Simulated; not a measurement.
# SeTl2Cl6, a composed functional: a self-consistent calculation at fixed positions

Program: an electronic-structure code (development build), plane waves with its own PAW datasets. The cell is a known structure type with other elements put in, at an estimated volume. It was generated, and needn't be a real material.

## Input

Lengths are in Å, energies in eV and positions fractional. Keys for the starting density, mixing and convergence are left out.

```yaml
crystal:
  lattice:
    - [0.0, 5.062908, 5.062908]
    - [5.062908, 0.0, 5.062908]
    - [5.062908, 5.062908, 0.0]
  atoms:
    - { symbol: Se, position: [0.0, 0.0, 0.0] }
    - { symbol: Tl, position: [0.25, 0.25, 0.25] }
    - { symbol: Tl, position: [0.75, 0.75, 0.75] }
    - { symbol: Cl, position: [0.755, 0.245, 0.245] }
    - { symbol: Cl, position: [0.245, 0.755, 0.245] }
    - { symbol: Cl, position: [0.245, 0.755, 0.755] }
    - { symbol: Cl, position: [0.755, 0.245, 0.755] }
    - { symbol: Cl, position: [0.245, 0.245, 0.755] }
    - { symbol: Cl, position: [0.755, 0.755, 0.245] }
kpoints:
  mp_grid: { grid: [2, 2, 2], shift: [0, 0, 0] }
magnetization:
  spin_polarized: false
scf:
  occupations: { method: fermi_dirac }
hamiltonian:
  pseudopotentials: { kind: paw }
  xc:
    exchange: pbe
    correlation: pbe
    exx: { coeff: 0.351, omega: 0.154 }
basis:
  ecutwfc: 420
```

## Result

The hybrid ran on the mesh above. Its free energy and density were then corrected to a 3×3×3 mesh, by adding the change that a PBE run showed between the two meshes.

- Free energy: -34857.0092 eV per cell, -3873.0010 eV per atom (its zero depends on the PAW datasets)
- Valence electrons: 84
- k-points at the start of the run: 3
- Spin: not polarised

Electrons near each atom are the smooth valence density's integral over a sphere (radii in Å: Se 1.40, Tl 1.40, Cl 1.28). The spheres may overlap, only waves up to 11 Å⁻¹ are summed, and the values aren't ionic charges.

| Atom | Electrons |
|---|---|
| Se 1 | 14.55 |
| Tl 2 | 11.07 |
| Tl 3 | 11.07 |
| Cl 4 | 6.16 |
| Cl 5 | 6.16 |
| Cl 6 | 6.16 |
| Cl 7 | 6.16 |
| Cl 8 | 6.16 |
| Cl 9 | 6.16 |

Long-wave Fourier components of the smooth valence density, as its integral over the cell times exp(-iG·r), in electrons:

| h k l | d, Å | Re | Im |
|---|---|---|---|
| 0 0 1 | 5.846 | 15.0 | 0.00 |
| 0 1 0 | 5.846 | 15.0 | 0.00 |
| 1 0 0 | 5.846 | 15.0 | 0.00 |
| 1 1 1 | 5.846 | 15.0 | 0.00 |
| 0 1 1 | 5.063 | 4.41 | 0.00 |
| 1 0 1 | 5.063 | 4.41 | 0.00 |
| 1 1 0 | 5.063 | 4.41 | 0.00 |
| 1 2 1 | 3.580 | 19.1 | 0.00 |
| 2 1 1 | 3.580 | 19.1 | 0.00 |
| 0 1 -1 | 3.580 | 19.1 | 0.00 |
| 1 0 -1 | 3.580 | 19.1 | 0.00 |
| 1 1 2 | 3.580 | 19.1 | 0.00 |
| 1 -1 0 | 3.580 | 19.1 | 0.00 |
| 0 1 2 | 3.053 | 10.4 | 0.00 |

This state isn't known to be the ground state.
